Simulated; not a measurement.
# O8Zn2Ag4Ge2, r2SCAN: a self-consistent calculation at fixed positions

Program: an electronic-structure code (development build), plane waves with its own PAW datasets. The cell matches entry 1509810 of the Crystallography Open Database, at 1.038 times its volume per atom.

## Input

Lengths are in Å, energies in eV and positions fractional. Keys for the starting density, mixing and convergence are left out.

```yaml
crystal:
  lattice:
    - [7.214299, 0.0, 0.0]
    - [0.0, 5.67898, 0.0]
    - [0.023905, 0.0, 5.568266]
  atoms:
    - { symbol: O, position: [0.265, 0.773, 0.337] }
    - { symbol: O, position: [0.765, 0.227, 0.837] }
    - { symbol: Zn, position: [0.014, 0.189, 0.004] }
    - { symbol: Zn, position: [0.514, 0.811, 0.504] }
    - { symbol: O, position: [0.737, 0.647, 0.427] }
    - { symbol: O, position: [0.237, 0.353, 0.927] }
    - { symbol: O, position: [0.537, 0.109, 0.391] }
    - { symbol: O, position: [0.037, 0.891, 0.891] }
    - { symbol: Ag, position: [0.75, 0.698, 0.0] }
    - { symbol: Ag, position: [0.25, 0.302, 0.5] }
    - { symbol: Ge, position: [0.261, 0.684, 0.001] }
    - { symbol: Ge, position: [0.761, 0.316, 0.501] }
    - { symbol: O, position: [0.927, 0.167, 0.334] }
    - { symbol: O, position: [0.427, 0.833, 0.834] }
    - { symbol: Ag, position: [0.501, 0.199, 0.012] }
    - { symbol: Ag, position: [0.001, 0.801, 0.512] }
kpoints:
  mp_grid: { grid: [3, 3, 3], shift: [0.0, 0.0, 0.0] }
magnetization:
  spin_polarized: false
scf:
  occupations: { method: cold, width: 0.1025 }
  lower_state_search: "off"
hamiltonian:
  pseudopotentials: { kind: paw }
  xc: r2scan
basis:
  ecutwfc: 500
```

## Result

- Free energy: -50214.8585 eV per cell, -3138.4287 eV per atom (its zero depends on the PAW datasets)
- Energy extrapolated to zero smearing: -50214.8692 eV per cell
- Valence electrons: 176
- k-points at the start of the run: 10
- Spin: not polarised

Electrons near each atom are the smooth valence density's integral over a sphere (radii in Å: O 0.95, Zn 1.40, Ag 1.40, Ge 1.40). The spheres may overlap, only waves up to 11 Å⁻¹ are summed, and the values aren't ionic charges.

| Atom | Electrons |
|---|---|
| O 1 | 5.63 |
| O 2 | 5.63 |
| Zn 3 | 12.10 |
| Zn 4 | 12.10 |
| O 5 | 5.67 |
| O 6 | 5.67 |
| O 7 | 5.67 |
| O 8 | 5.67 |
| Ag 9 | 17.81 |
| Ag 10 | 17.81 |
| Ge 11 | 13.68 |
| Ge 12 | 13.68 |
| O 13 | 5.75 |
| O 14 | 5.75 |
| Ag 15 | 18.14 |
| Ag 16 | 18.14 |

Long-wave Fourier components of the smooth valence density, as its integral over the cell times exp(-iG·r), in electrons:

| h k l | d, Å | Re | Im |
|---|---|---|---|
| 0 1 0 | 5.679 | 7.19 | 0.00 |
| 1 1 0 | 4.462 | -2.57 | 6.51 |
| 1 -1 0 | 4.462 | 2.57 | -6.51 |
| 1 0 1 | 4.417 | -7.27 | 0.26 |
| 1 0 -1 | 4.399 | -9.41 | -2.56 |
| 0 1 1 | 3.976 | -1.99 | -0.94 |
| 0 1 -1 | 3.976 | 1.99 | -0.94 |
| 2 0 0 | 3.607 | -7.06 | 2.97 |
| 1 1 1 | 3.487 | 0.98 | 3.48 |
| 1 -1 1 | 3.487 | 0.98 | 3.48 |
| 1 1 -1 | 3.478 | 2.47 | 0.93 |
| 1 -1 -1 | 3.478 | 2.47 | 0.93 |
| 2 1 0 | 3.045 | 43.3 | -0.67 |
| 2 -1 0 | 3.045 | 43.3 | -0.67 |

This state isn't known to be the ground state.
